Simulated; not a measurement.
# CuSnTi, a composed functional: a self-consistent calculation at fixed positions

Program: an electronic-structure code (development build), plane waves with its own PAW datasets. The cell is a known structure type with other elements put in, then strained and with its atoms displaced. It was generated, and needn't be a real material.

## Input

Lengths are in Å, energies in eV and positions fractional. Keys for the starting density, mixing and convergence are left out.

```yaml
crystal:
  lattice:
    - [0.007063, 3.111955, 3.091151]
    - [3.12269, 0.014805, 3.083409]
    - [3.127164, 3.108687, 0.010331]
  atoms:
    - { symbol: Cu, position: [0.485105, 0.481048, 0.47253] }
    - { symbol: Sn, position: [0.213837, 0.170206, 0.326369] }
    - { symbol: Ti, position: [0.957233, 0.001039, 0.985743] }
kpoints:
  mp_grid: { grid: [5, 5, 5], shift: [0.0, 0.0, 0.0] }
magnetization:
  spin_polarized: false
scf:
  occupations: { method: fermi_dirac, width: 0.0845 }
  lower_state_search: "off"
hamiltonian:
  pseudopotentials: { kind: paw }
  xc:
    exchange: { pbe: { weight: 1.0, kappa: 1.218, mu: 0.2576 } }
    correlation: pbesol
basis:
  ecutwfc: 420
```

## Result

- Free energy: -15240.8919 eV per cell, -5080.2973 eV per atom (its zero depends on the PAW datasets)
- Energy extrapolated to zero smearing: -15240.8489 eV per cell
- Valence electrons: 45
- k-points at the start of the run: 63
- Spin: not polarised

Electrons near each atom are the smooth valence density's integral over a sphere (radii in Å: Cu 1.40, Sn 1.40, Ti 1.40). The spheres may overlap, only waves up to 11 Å⁻¹ are summed, and the values aren't ionic charges.

| Atom | Electrons |
|---|---|
| Cu 1 | 18.58 |
| Sn 2 | 12.77 |
| Ti 3 | 10.90 |

Long-wave Fourier components of the smooth valence density, as its integral over the cell times exp(-iG·r), in electrons:

| h k l | d, Å | Re | Im |
|---|---|---|---|
| 1 1 1 | 3.594 | -9.08 | 6.09 |
| 1 0 0 | 3.583 | -5.53 | -8.41 |
| 0 0 1 | 3.578 | -11.6 | -10.2 |
| 0 1 0 | 3.571 | -2.76 | -10.1 |
| 0 1 1 | 3.121 | 13.2 | 4.72 |
| 1 0 1 | 3.103 | 13.1 | 8.67 |
| 1 1 0 | 3.082 | 15.3 | -0.59 |
| 1 1 2 | 2.205 | 21.0 | 7.43 |
| 1 -1 0 | 2.196 | 23.1 | -0.40 |
| 1 2 1 | 2.194 | 20.1 | 11.7 |
| 2 1 1 | 2.193 | 20.5 | 11.5 |
| 1 0 -1 | 2.192 | 21.8 | 3.77 |
| 0 1 -1 | 2.180 | 20.7 | 3.64 |
| 1 2 2 | 1.882 | -3.09 | -9.39 |

This state isn't known to be the ground state.
